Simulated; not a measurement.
# MgCe7O16, PBE +U: a self-consistent calculation at fixed positions

Program: an electronic-structure code (development build), plane waves with its own PAW datasets. The cell is a crystal's, with a point defect. It was generated, and needn't be a real material.

## Input

Lengths are in Å, energies in eV and positions fractional. Keys for the starting density, mixing and convergence are left out.

```yaml
crystal:
  lattice:
    - [0.0, 5.39423109, 5.39423109]
    - [5.39423109, 0.0, 5.39423109]
    - [5.39423109, 5.39423109, 0.0]
  atoms:
    - { symbol: Mg, position: [0.0, 0.0, 0.0] }
    - { symbol: Ce, position: [0.0, 0.0, 0.5] }
    - { symbol: Ce, position: [0.0, 0.5, 0.0] }
    - { symbol: Ce, position: [0.0, 0.5, 0.5] }
    - { symbol: Ce, position: [0.5, 0.0, 0.0] }
    - { symbol: Ce, position: [0.5, 0.0, 0.5] }
    - { symbol: Ce, position: [0.5, 0.5, 0.0] }
    - { symbol: Ce, position: [0.5, 0.5, 0.5] }
    - { symbol: O, position: [0.122954891, 0.122954891, 0.122954891], spin: 1.0 }
    - { symbol: O, position: [0.122954891, 0.122954891, 0.631135326] }
    - { symbol: O, position: [0.122954891, 0.631135326, 0.122954891] }
    - { symbol: O, position: [0.125, 0.625, 0.625] }
    - { symbol: O, position: [0.631135326, 0.122954891, 0.122954891] }
    - { symbol: O, position: [0.625, 0.125, 0.625] }
    - { symbol: O, position: [0.625, 0.625, 0.125] }
    - { symbol: O, position: [0.625, 0.625, 0.625] }
    - { symbol: O, position: [0.375, 0.375, 0.375] }
    - { symbol: O, position: [0.375, 0.375, 0.875] }
    - { symbol: O, position: [0.375, 0.875, 0.375] }
    - { symbol: O, position: [0.368864674, 0.877045109, 0.877045109], spin: 1.0 }
    - { symbol: O, position: [0.875, 0.375, 0.375] }
    - { symbol: O, position: [0.877045109, 0.368864674, 0.877045109] }
    - { symbol: O, position: [0.877045109, 0.877045109, 0.368864674] }
    - { symbol: O, position: [0.877045109, 0.877045109, 0.877045109] }
kpoints:
  mp_grid: { grid: [3, 3, 3], shift: [0.0, 0.0, 0.0] }
magnetization:
  spin_polarized: true
scf:
  occupations: { method: fermi_dirac, width: 0.0219 }
hamiltonian:
  pseudopotentials: { kind: paw }
  xc: pbe
  hubbard:
    projectors: all-electron-ortho-atomic
    sites: [{ species: O, l: p, u_eff: 5.35 }]
basis:
  ecutwfc: 420
```

## Result

- Free energy: -57026.6740 eV per cell, -2376.1114 eV per atom (its zero depends on the PAW datasets)
- Energy extrapolated to zero smearing: -57026.6740 eV per cell
- Valence electrons: 190
- k-points at the start of the run: 14 (the crystal's symmetry wasn't imposed)
- Spin: collinear
- Total spin moment of the cell: about 2.0 μB

Electrons near each atom are the smooth valence density's integral over a sphere (radii in Å: Mg 1.40, Ce 1.40, O 0.95). The spheres may overlap, only waves up to 11 Å⁻¹ are summed, and the values aren't ionic charges. The spin moments are the program's own, from other spheres that don't overlap.

| Atom | Electrons | Spin moment, μB |
|---|---|---|
| Mg 1 | 8.94 | 0.00 |
| Ce 2 | 9.34 | -0.03 |
| Ce 3 | 9.34 | -0.03 |
| Ce 4 | 9.34 | -0.03 |
| Ce 5 | 9.36 | -0.05 |
| Ce 6 | 9.36 | -0.05 |
| Ce 7 | 9.36 | -0.05 |
| Ce 8 | 9.36 | -0.01 |
| O 9 | 5.71 | 0.11 |
| O 10 | 5.71 | 0.11 |
| O 11 | 5.71 | 0.11 |
| O 12 | 5.77 | 0.02 |
| O 13 | 5.58 | 0.72 |
| O 14 | 5.77 | 0.02 |
| O 15 | 5.77 | 0.02 |
| O 16 | 5.77 | 0.02 |
| O 17 | 5.77 | 0.02 |
| O 18 | 5.77 | 0.02 |
| O 19 | 5.77 | 0.02 |
| O 20 | 5.58 | 0.72 |
| O 21 | 5.77 | 0.02 |
| O 22 | 5.71 | 0.11 |
| O 23 | 5.71 | 0.11 |
| O 24 | 5.71 | 0.11 |

Long-wave Fourier components of the smooth valence density, as its integral over the cell times exp(-iG·r), in electrons:

| h k l | d, Å | Re | Im |
|---|---|---|---|
| 0 0 1 | 6.229 | 0.18 | 0.00 |
| 0 1 0 | 6.229 | 0.18 | 0.00 |
| 1 0 0 | 6.229 | 0.63 | 0.00 |
| 1 1 1 | 6.229 | 0.18 | 0.00 |
| 0 1 1 | 5.394 | 1.32 | 0.00 |
| 1 0 1 | 5.394 | 1.32 | 0.00 |
| 1 1 0 | 5.394 | 1.32 | 0.00 |
| 0 1 -1 | 3.814 | 1.00 | 0.00 |
| 1 0 -1 | 3.814 | 1.73 | 0.00 |
| 1 1 2 | 3.814 | 1.00 | 0.00 |
| 1 2 1 | 3.814 | 1.00 | 0.00 |
| 1 -1 0 | 3.814 | 1.73 | 0.00 |
| 2 1 1 | 3.814 | 1.74 | 0.00 |
| 0 1 2 | 3.253 | 2.58 | 0.00 |

This state isn't known to be the ground state. An open f shell has many self-consistent states, and a run often ends in a higher one.
